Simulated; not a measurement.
# Br2Co2S2O2, a composed functional: a self-consistent calculation at fixed positions

Program: an electronic-structure code (development build), plane waves with its own PAW datasets. The cell is a known structure type with other elements put in, at an estimated volume. It was generated, and needn't be a real material.

## Input

Lengths are in Å, energies in eV and positions fractional. Keys for the starting density, mixing and convergence are left out.

```yaml
crystal:
  lattice:
    - [1.930859, 3.344345, 0.0]
    - [-1.930859, 3.344345, 0.0]
    - [0.0, 0.0, 11.681184]
  atoms:
    - { symbol: Br, position: [0.0, 0.0, 0.44016] }
    - { symbol: Br, position: [0.0, 0.0, 0.94016] }
    - { symbol: Co, position: [0.33333, 0.33334, 0.70707] }
    - { symbol: Co, position: [0.66667, 0.66666, 0.20707] }
    - { symbol: S, position: [0.66667, 0.66666, 0.52821] }
    - { symbol: S, position: [0.33333, 0.33334, 0.02821] }
    - { symbol: O, position: [0.0, 0.0, 0.2756] }
    - { symbol: O, position: [0.0, 0.0, 0.7756] }
kpoints:
  mp_grid: { grid: [5, 5, 2], shift: [0.0, 0.0, 0.5] }
magnetization:
  spin_polarized: false
scf:
  occupations: { method: fermi_dirac, width: 0.0589 }
  lower_state_search: "off"
hamiltonian:
  pseudopotentials: { kind: paw }
  xc:
    exchange: { pbe: { weight: 1.0, kappa: 0.523, mu: 0.1782 } }
    correlation: lda
basis:
  ecutwfc: 420
```

## Result

- Free energy: -18807.9560 eV per cell, -2350.9945 eV per atom (its zero depends on the PAW datasets)
- Energy extrapolated to zero smearing: -18807.8751 eV per cell
- Valence electrons: 72
- k-points at the start of the run: 5
- Spin: not polarised

Electrons near each atom are the smooth valence density's integral over a sphere (radii in Å: Br 1.40, Co 1.39, S 1.32, O 0.95). The spheres may overlap, only waves up to 11 Å⁻¹ are summed, and the values aren't ionic charges.

| Atom | Electrons |
|---|---|
| Br 1 | 6.29 |
| Br 2 | 6.29 |
| Co 3 | 15.83 |
| Co 4 | 15.83 |
| S 5 | 5.22 |
| S 6 | 5.22 |
| O 7 | 5.49 |
| O 8 | 5.49 |

Long-wave Fourier components of the smooth valence density, as its integral over the cell times exp(-iG·r), in electrons:

| h k l | d, Å | Re | Im |
|---|---|---|---|
| 0 0 2 | 5.841 | -20.2 | -8.44 |
| 0 1 0 | 3.344 | -0.38 | 0.00 |
| 1 1 0 | 3.344 | -0.38 | 0.00 |
| 1 0 0 | 3.344 | -0.38 | 0.00 |
| 0 1 1 | 3.215 | 20.7 | 1.10 |
| 0 1 -1 | 3.215 | -20.7 | 1.10 |
| 1 1 1 | 3.215 | -20.7 | -1.10 |
| 1 1 -1 | 3.215 | 20.7 | -1.10 |
| 1 0 1 | 3.215 | 20.7 | 1.10 |
| 1 0 -1 | 3.215 | -20.7 | 1.10 |
| 0 0 4 | 2.920 | 22.8 | 18.8 |
| 0 1 2 | 2.902 | 3.87 | 13.4 |
| 0 1 -2 | 2.902 | 3.87 | -13.4 |
| 1 1 2 | 2.902 | 3.87 | 13.4 |

This state isn't known to be the ground state.
